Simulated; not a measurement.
# Ni3B, a composed functional: a self-consistent calculation at fixed positions

Program: an electronic-structure code (development build), plane waves with its own PAW datasets. The cell is a known structure type with other elements put in, at an estimated volume. It was generated, and needn't be a real material.

## Input

Lengths are in Å, energies in eV and positions fractional. Keys for the starting density, mixing and convergence are left out.

```yaml
crystal:
  lattice:
    - [3.342843, 0.0, 0.0]
    - [0.0, 3.342843, 0.0]
    - [0.0, 0.0, 3.342843]
  atoms:
    - { symbol: Ni, position: [0.0, 0.5, 0.5] }
    - { symbol: Ni, position: [0.5, 0.0, 0.5] }
    - { symbol: Ni, position: [0.5, 0.5, 0.0] }
    - { symbol: B, position: [0.0, 0.0, 0.0] }
kpoints:
  mp_grid: { grid: [5, 5, 5], shift: [0.5, 0.5, 0.5] }
magnetization:
  spin_polarized: false
scf:
  occupations: { method: gaussian, width: 0.0177 }
  lower_state_search: "off"
hamiltonian:
  pseudopotentials: { kind: paw }
  xc:
    exchange: { pbe: { weight: 1.0, kappa: 1.072, mu: 0.2295 } }
    correlation: { pbe: { weight: 1.0, beta: 0.051 } }
basis:
  ecutwfc: 420
```

## Result

- Free energy: -17706.7877 eV per cell, -4426.6969 eV per atom (its zero depends on the PAW datasets)
- Energy extrapolated to zero smearing: -17706.7872 eV per cell
- Valence electrons: 57
- k-points at the start of the run: 10
- Spin: not polarised

Electrons near each atom are the smooth valence density's integral over a sphere (radii in Å: Ni 1.38, B 1.15). The spheres may overlap, only waves up to 11 Å⁻¹ are summed, and the values aren't ionic charges.

| Atom | Electrons |
|---|---|
| Ni 1 | 18.13 |
| Ni 2 | 18.13 |
| Ni 3 | 18.13 |
| B 4 | 2.83 |

Long-wave Fourier components of the smooth valence density, as the integral over the cell of the density times exp(-iG·r), in electrons:

| h k l | d, Å | Re | Im |
|---|---|---|---|
| 0 0 1 | 3.343 | -12.8 | 0.00 |
| 0 1 0 | 3.343 | -12.8 | 0.00 |
| 1 0 0 | 3.343 | -12.8 | 0.00 |
| 0 1 1 | 2.364 | -11.1 | 0.00 |
| 0 1 -1 | 2.364 | -11.1 | 0.00 |
| 1 0 1 | 2.364 | -11.1 | 0.00 |
| 1 0 -1 | 2.364 | -11.1 | 0.00 |
| 1 1 0 | 2.364 | -11.1 | 0.00 |
| 1 -1 0 | 2.364 | -11.1 | 0.00 |
| 1 1 1 | 1.930 | 30.7 | 0.00 |
| 1 1 -1 | 1.930 | 30.7 | 0.00 |
| 1 -1 1 | 1.930 | 30.7 | 0.00 |
| 1 -1 -1 | 1.930 | 30.7 | 0.00 |
| 0 0 2 | 1.671 | 26.6 | 0.00 |

This state isn't known to be the ground state. Spin polarisation was switched off, and a magnetic state may lie much lower.
